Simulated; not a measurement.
# Te4K4Mn2, r2SCAN +U: a self-consistent calculation at fixed positions

Program: an electronic-structure code (development build), plane waves with its own PAW datasets. The cell is disordered. It was generated, and needn't be a real material.

## Input

Lengths are in Å, energies in eV and positions fractional. Keys for the starting density, mixing and convergence are left out.

```yaml
crystal:
  lattice:
    - [6.902965, 0.334551, -1.672813]
    - [0.098096, 7.03172, 0.352796]
    - [-0.182485, 0.367006, 7.792572]
  atoms:
    - { symbol: Te, position: [0.304773, 0.057196, 0.619692] }
    - { symbol: Te, position: [0.214857, 0.242514, 0.960283] }
    - { symbol: Te, position: [0.301888, 0.815447, 0.950677] }
    - { symbol: Te, position: [0.886157, 0.259354, 0.625234] }
    - { symbol: K, position: [0.875301, 0.746826, 0.627456] }
    - { symbol: K, position: [0.776414, 0.619176, 0.093509] }
    - { symbol: K, position: [0.93737, 0.094892, 0.239236] }
    - { symbol: K, position: [0.410874, 0.512276, 0.670326] }
    - { symbol: Mn, position: [0.516389, 0.311079, 0.295362] }
    - { symbol: Mn, position: [0.412218, 0.856757, 0.335607] }
kpoints:
  mp_grid: { grid: [3, 3, 3], shift: [0.0, 0.0, 0.5] }
magnetization:
  spin_polarized: false
scf:
  occupations: { method: fermi_dirac }
  lower_state_search: "off"
hamiltonian:
  pseudopotentials: { kind: paw }
  xc: r2scan
  hubbard: { projectors: atomic, sites: [{ species: Mn, l: d, u_eff: 1.11 }] }
basis:
  ecutwfc: 500
```

## Result

- Free energy: -41949.9134 eV per cell, -4194.9913 eV per atom (its zero depends on the PAW datasets)
- Energy extrapolated to zero smearing: -41949.8373 eV per cell
- Valence electrons: 130
- k-points at the start of the run: 14
- Spin: not polarised

Electrons near each atom are the smooth valence density's integral over a sphere (radii in Å: Te 1.40, K 1.40, Mn 1.40). The spheres may overlap, only waves up to 11 Å⁻¹ are summed, and the values aren't ionic charges.

| Atom | Electrons |
|---|---|
| Te 1 | 14.08 |
| Te 2 | 14.07 |
| Te 3 | 14.07 |
| Te 4 | 14.08 |
| K 5 | 7.83 |
| K 6 | 7.81 |
| K 7 | 7.85 |
| K 8 | 7.86 |
| Mn 9 | 13.79 |
| Mn 10 | 13.85 |

Eigenvalues of the Hubbard occupation matrices (for one spin):

- Mn 9 3d: 0.04 0.07 0.90 0.97 0.97
- Mn 10 3d: 0.08 0.09 0.89 0.95 0.97

Long-wave Fourier components of the smooth valence density, as the integral over the cell of the density times exp(-iG·r), in electrons:

| h k l | d, Å | Re | Im |
|---|---|---|---|
| 0 0 1 | 7.496 | -6.42 | 3.21 |
| 0 1 0 | 6.988 | 15.2 | -13.5 |
| 1 0 0 | 6.855 | -13.8 | -25.6 |
| 1 0 -1 | 5.883 | -6.20 | -31.8 |
| 0 1 1 | 5.426 | -3.78 | 6.33 |
| 1 1 0 | 5.091 | 3.82 | -31.5 |
| 0 1 -1 | 4.846 | -8.28 | 9.75 |
| 1 -1 0 | 4.717 | 0.00 | -11.0 |
| 1 -1 -1 | 4.553 | 12.2 | 0.12 |
| 1 0 1 | 4.505 | 15.1 | 2.80 |
| 1 1 -1 | 4.450 | -13.4 | 4.51 |
| 1 1 1 | 4.008 | 0.19 | -7.80 |
| 0 0 2 | 3.748 | -2.63 | -11.3 |
| 1 0 -2 | 3.724 | -9.06 | 6.67 |

A later search on this cell and these settings reached a state 2.3 meV per atom lower, so the state above isn't the ground state. Spin polarisation was switched off, and a magnetic state may lie much lower.
